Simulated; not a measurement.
# Yb3Li3Re3, PBE: a self-consistent calculation at fixed positions

Program: an electronic-structure code (development build), plane waves with its own PAW datasets. The cell is a known structure type with other elements put in, at an estimated volume. It was generated, and needn't be a real material.

## Input

Lengths are in Å, energies in eV and positions fractional. Keys for the starting density, mixing and convergence are left out.

```yaml
crystal:
  lattice:
    - [2.24472298, 3.88797135, 0.0]
    - [-2.24472298, 3.88797135, 0.0]
    - [0.0, 0.0, 9.96934467]
  atoms:
    - { symbol: Yb, position: [0.0, 0.0, 0.3334], spin: 1.0 }
    - { symbol: Yb, position: [0.0, 0.0, 0.6666], spin: 1.0 }
    - { symbol: Yb, position: [0.0, 0.0, 0.0], spin: 1.0 }
    - { symbol: Li, position: [0.3333, 0.3334, 0.196] }
    - { symbol: Li, position: [0.3334, 0.3333, 0.804] }
    - { symbol: Li, position: [0.6667, 0.6666, 0.5] }
    - { symbol: Re, position: [0.6667, 0.6666, 0.1544], spin: 2.0 }
    - { symbol: Re, position: [0.6666, 0.6667, 0.8456], spin: 2.0 }
    - { symbol: Re, position: [0.3333, 0.3334, 0.5], spin: 2.0 }
kpoints:
  mp_grid: { grid: [5, 5, 2], shift: [0.0, 0.0, 0.5] }
magnetization:
  spin_polarized: true
scf:
  occupations: { method: fermi_dirac }
hamiltonian:
  pseudopotentials: { kind: paw }
  xc: pbe
basis:
  ecutwfc: 420
```

## Result

- Free energy: -74596.3805 eV per cell, -8288.4867 eV per atom (its zero depends on the PAW datasets)
- Energy extrapolated to zero smearing: -74596.1023 eV per cell
- Valence electrons: 126
- k-points at the start of the run: 25
- Spin: collinear
- Total spin moment of the cell: about 0.5 μB

Electrons near each atom are the smooth valence density's integral over a sphere (radii in Å: Yb 1.40, Li 1.40, Re 1.40). The spheres may overlap, only waves up to 11 Å⁻¹ are summed, and the values aren't ionic charges. The spin moments are the program's own, from other spheres that don't overlap.

| Atom | Electrons | Spin moment, μB |
|---|---|---|
| Yb 1 | 22.11 | -0.04 |
| Yb 2 | 22.11 | -0.04 |
| Yb 3 | 22.14 | 0.13 |
| Li 4 | 3.10 | 0.00 |
| Li 5 | 3.10 | 0.00 |
| Li 6 | 3.12 | 0.00 |
| Re 7 | 13.42 | 0.31 |
| Re 8 | 13.42 | 0.31 |
| Re 9 | 13.44 | -0.33 |

Long-wave Fourier components of the smooth valence density, as its integral over the cell times exp(-iG·r), in electrons:

| h k l | d, Å | Re | Im |
|---|---|---|---|
| 0 0 1 | 9.969 | 0.88 | 0.00 |
| 0 0 2 | 4.985 | 2.04 | 0.00 |
| 1 0 0 | 3.888 | 37.3 | 7.04 |
| 0 1 0 | 3.888 | 37.3 | 7.05 |
| 1 1 0 | 3.888 | 37.3 | -7.05 |
| 0 1 1 | 3.622 | -0.31 | 15.1 |
| 0 1 -1 | 3.622 | -0.30 | 15.1 |
| 1 0 1 | 3.622 | -0.31 | 15.1 |
| 1 0 -1 | 3.622 | -0.31 | 15.1 |
| 1 1 1 | 3.622 | -0.31 | -15.1 |
| 1 1 -1 | 3.622 | -0.31 | -15.1 |
| 0 0 3 | 3.323 | 19.8 | 0.00 |
| 1 0 2 | 3.066 | -0.64 | -8.22 |
| 1 0 -2 | 3.066 | -0.65 | -8.21 |

This state isn't known to be the ground state.
